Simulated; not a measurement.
# As2Li6, PBE: a self-consistent calculation at fixed positions

Program: an electronic-structure code (development build), plane waves with its own PAW datasets. The cell is a known structure type with other elements put in, then strained and with its atoms displaced. It was generated, and needn't be a real material.

## Input

Lengths are in Å, energies in eV and positions fractional. Keys for the starting density, mixing and convergence are left out.

```yaml
crystal:
  lattice:
    - [4.48819, 0.142607, -0.092114]
    - [-2.120594, 3.78407, 0.016916]
    - [-0.162811, -0.059475, 8.06244]
  atoms:
    - { symbol: As, position: [0.317019, 0.670902, 0.244117] }
    - { symbol: As, position: [0.622971, 0.267182, 0.764081] }
    - { symbol: Li, position: [0.029256, 0.008271, 0.248423] }
    - { symbol: Li, position: [0.008041, 0.044165, 0.782008] }
    - { symbol: Li, position: [0.324592, 0.705934, 0.562546] }
    - { symbol: Li, position: [0.65957, 0.380561, 0.085973] }
    - { symbol: Li, position: [0.318929, 0.675268, 0.922314] }
    - { symbol: Li, position: [0.652579, 0.307891, 0.428934] }
kpoints:
  mp_grid: { grid: [5, 5, 3], shift: [0.0, 0.0, 0.5] }
magnetization:
  spin_polarized: false
scf:
  occupations: { method: fermi_dirac, width: 0.0811 }
  lower_state_search: "off"
hamiltonian:
  pseudopotentials: { kind: paw }
  xc: pbe
basis:
  ecutwfc: 420
```

## Result

- Free energy: -10945.5517 eV per cell, -1368.1940 eV per atom (its zero depends on the PAW datasets)
- Energy extrapolated to zero smearing: -10945.5514 eV per cell
- Valence electrons: 48
- k-points at the start of the run: 38
- Spin: not polarised

Electrons near each atom are the smooth valence density's integral over a sphere (radii in Å: As 1.40, Li 1.40). The spheres may overlap, only waves up to 11 Å⁻¹ are summed, and the values aren't ionic charges.

| Atom | Electrons |
|---|---|
| As 1 | 14.11 |
| As 2 | 14.10 |
| Li 3 | 2.84 |
| Li 4 | 2.86 |
| Li 5 | 2.63 |
| Li 6 | 2.66 |
| Li 7 | 2.70 |
| Li 8 | 2.58 |

Long-wave Fourier components of the smooth valence density, as its integral over the cell times exp(-iG·r), in electrons:

| h k l | d, Å | Re | Im |
|---|---|---|---|
| 0 0 1 | 8.057 | 2.13 | -0.33 |
| 0 0 2 | 4.028 | -22.9 | 2.08 |
| 1 0 0 | 3.982 | -13.5 | -3.38 |
| 0 1 0 | 3.849 | -6.53 | -1.56 |
| 1 -1 0 | 3.769 | -14.5 | -0.43 |
| 1 0 -1 | 3.632 | 15.2 | 3.49 |
| 1 0 1 | 3.511 | -15.4 | -2.81 |
| 0 1 -1 | 3.491 | -19.0 | -4.86 |
| 0 1 1 | 3.456 | 17.2 | 4.00 |
| 1 -1 -1 | 3.450 | -13.2 | 0.21 |
| 1 -1 1 | 3.379 | 14.0 | -1.03 |
| 1 0 -2 | 2.894 | 6.75 | 2.49 |
| 0 1 -2 | 2.801 | -2.22 | 0.86 |
| 1 -1 -2 | 2.791 | 4.89 | 0.06 |

This state isn't known to be the ground state.
